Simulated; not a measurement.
# I6Tl2Se2, a composed functional: a self-consistent calculation at fixed positions

Program: an electronic-structure code (development build), plane waves with its own PAW datasets. The cell is a known structure type with other elements put in, then strained and with its atoms displaced. It was generated, and needn't be a real material.

## Input

Lengths are in Å, energies in eV and positions fractional. Keys for the starting density, mixing and convergence are left out.

```yaml
crystal:
  lattice:
    - [4.541275, 0.021072, 0.00744]
    - [2.236729, -7.316548, 0.029215]
    - [-0.019074, 0.040618, -11.538306]
  atoms:
    - { symbol: I, position: [0.926688, 0.158003, 0.752752] }
    - { symbol: I, position: [0.075449, 0.855806, 0.252426] }
    - { symbol: Tl, position: [0.248584, 0.504285, 0.744717] }
    - { symbol: Tl, position: [0.751905, 0.495194, 0.24985] }
    - { symbol: I, position: [0.629264, 0.715414, 0.940976] }
    - { symbol: I, position: [0.352759, 0.285463, 0.447252] }
    - { symbol: I, position: [0.344492, 0.283656, 0.049515] }
    - { symbol: I, position: [0.647309, 0.708605, 0.558935] }
    - { symbol: Se, position: [0.992818, 0.000648, 0.003501] }
    - { symbol: Se, position: [0.001503, 0.00322, 0.498397] }
kpoints:
  mp_grid: { grid: [4, 3, 2], shift: [0.0, 0.0, 0.0] }
magnetization:
  spin_polarized: false
scf:
  occupations: { method: fermi_dirac }
  lower_state_search: "off"
hamiltonian:
  pseudopotentials: { kind: paw }
  xc: { exchange: r2scan, correlation: pbe }
basis:
  ecutwfc: 500
```

## Result

- Free energy: -79034.0282 eV per cell, -7903.4028 eV per atom (its zero depends on the PAW datasets)
- Energy extrapolated to zero smearing: -79033.8733 eV per cell
- Valence electrons: 160
- k-points at the start of the run: 14
- Spin: not polarised

Electrons near each atom are the smooth valence density's integral over a sphere (radii in Å: I 1.40, Tl 1.40, Se 1.40). The spheres may overlap, only waves up to 11 Å⁻¹ are summed, and the values aren't ionic charges.

| Atom | Electrons |
|---|---|
| I 1 | 15.00 |
| I 2 | 14.98 |
| Tl 3 | 11.13 |
| Tl 4 | 11.11 |
| I 5 | 15.00 |
| I 6 | 15.00 |
| I 7 | 15.00 |
| I 8 | 15.00 |
| Se 9 | 14.55 |
| Se 10 | 14.55 |

Long-wave Fourier components of the smooth valence density, as its integral over the cell times exp(-iG·r), in electrons:

| h k l | d, Å | Re | Im |
|---|---|---|---|
| 0 0 1 | 11.538 | -0.28 | 1.04 |
| 0 1 0 | 7.327 | 10.8 | -1.32 |
| 0 1 -1 | 6.205 | -2.76 | 1.85 |
| 0 1 1 | 6.165 | 4.87 | -2.18 |
| 0 0 2 | 5.769 | 22.6 | 0.36 |
| 0 1 -2 | 4.548 | 20.2 | -2.32 |
| 0 1 2 | 4.517 | 21.0 | -0.28 |
| 1 0 0 | 4.349 | 17.3 | -1.01 |
| 1 1 0 | 4.326 | 16.3 | -2.69 |
| 1 0 -1 | 4.071 | 6.22 | 1.48 |
| 1 0 1 | 4.068 | -7.30 | -1.70 |
| 1 1 -1 | 4.058 | -6.88 | 0.49 |
| 1 1 1 | 4.044 | 6.99 | -1.54 |
| 0 0 3 | 3.846 | 1.29 | 0.67 |

This state isn't known to be the ground state.
